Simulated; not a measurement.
# PbLuPd2, PBEsol: a self-consistent calculation at fixed positions

Program: an electronic-structure code (development build), plane waves with its own PAW datasets. The cell is a known structure type with other elements put in, then strained and with its atoms displaced. It was generated, and needn't be a real material.

## Input

Lengths are in Å, energies in eV and positions fractional. Keys for the starting density, mixing and convergence are left out.

```yaml
crystal:
  lattice:
    - [0.15021, 3.579087, 3.512993]
    - [3.502333, 0.074308, 3.588895]
    - [3.363302, 3.515958, 0.213339]
  atoms:
    - { symbol: Pb, position: [0.003753, 0.001237, 0.987911] }
    - { symbol: Lu, position: [0.522931, 0.501868, 0.502124] }
    - { symbol: Pd, position: [0.253917, 0.257869, 0.237192] }
    - { symbol: Pd, position: [0.756539, 0.741369, 0.749073] }
kpoints:
  mp_grid: { grid: [5, 5, 5], shift: [0.5, 0.5, 0.0] }
magnetization:
  spin_polarized: false
scf:
  occupations: { method: cold, width: 0.0269 }
  lower_state_search: "off"
hamiltonian:
  pseudopotentials: { kind: paw }
  xc: pbesol
basis:
  ecutwfc: 420
```

## Result

- Free energy: -40182.2389 eV per cell, -10045.5597 eV per atom (its zero depends on the PAW datasets)
- Energy extrapolated to zero smearing: -40182.2390 eV per cell
- Valence electrons: 75
- k-points at the start of the run: 63
- Spin: not polarised

Electrons near each atom are the smooth valence density's integral over a sphere (radii in Å: Pb 1.40, Lu 1.40, Pd 1.40). The spheres may overlap, only waves up to 11 Å⁻¹ are summed, and the values aren't ionic charges.

| Atom | Electrons |
|---|---|
| Pb 1 | 12.11 |
| Lu 2 | 22.88 |
| Pd 3 | 17.28 |
| Pd 4 | 17.26 |

Long-wave Fourier components of the smooth valence density, as its integral over the cell times exp(-iG·r), in electrons:

| h k l | d, Å | Re | Im |
|---|---|---|---|
| 1 1 1 | 4.136 | -9.75 | 3.81 |
| 0 1 0 | 4.023 | -11.6 | 0.16 |
| 1 0 0 | 3.895 | -9.68 | 2.58 |
| 0 0 1 | 3.804 | -9.06 | 1.01 |
| 1 0 1 | 3.508 | 1.03 | -2.76 |
| 1 1 0 | 3.433 | 1.05 | -2.36 |
| 0 1 1 | 3.349 | 1.23 | -1.05 |
| 1 2 1 | 2.506 | 40.7 | -2.22 |
| 2 1 1 | 2.503 | 40.2 | -4.96 |
| 1 1 2 | 2.423 | 39.2 | -0.94 |
| 1 -1 0 | 2.421 | 39.4 | -2.71 |
| 0 1 -1 | 2.407 | 39.2 | -1.22 |
| 1 0 -1 | 2.301 | 37.2 | -3.74 |
| 2 2 1 | 2.144 | -8.77 | 4.37 |

This state isn't known to be the ground state.
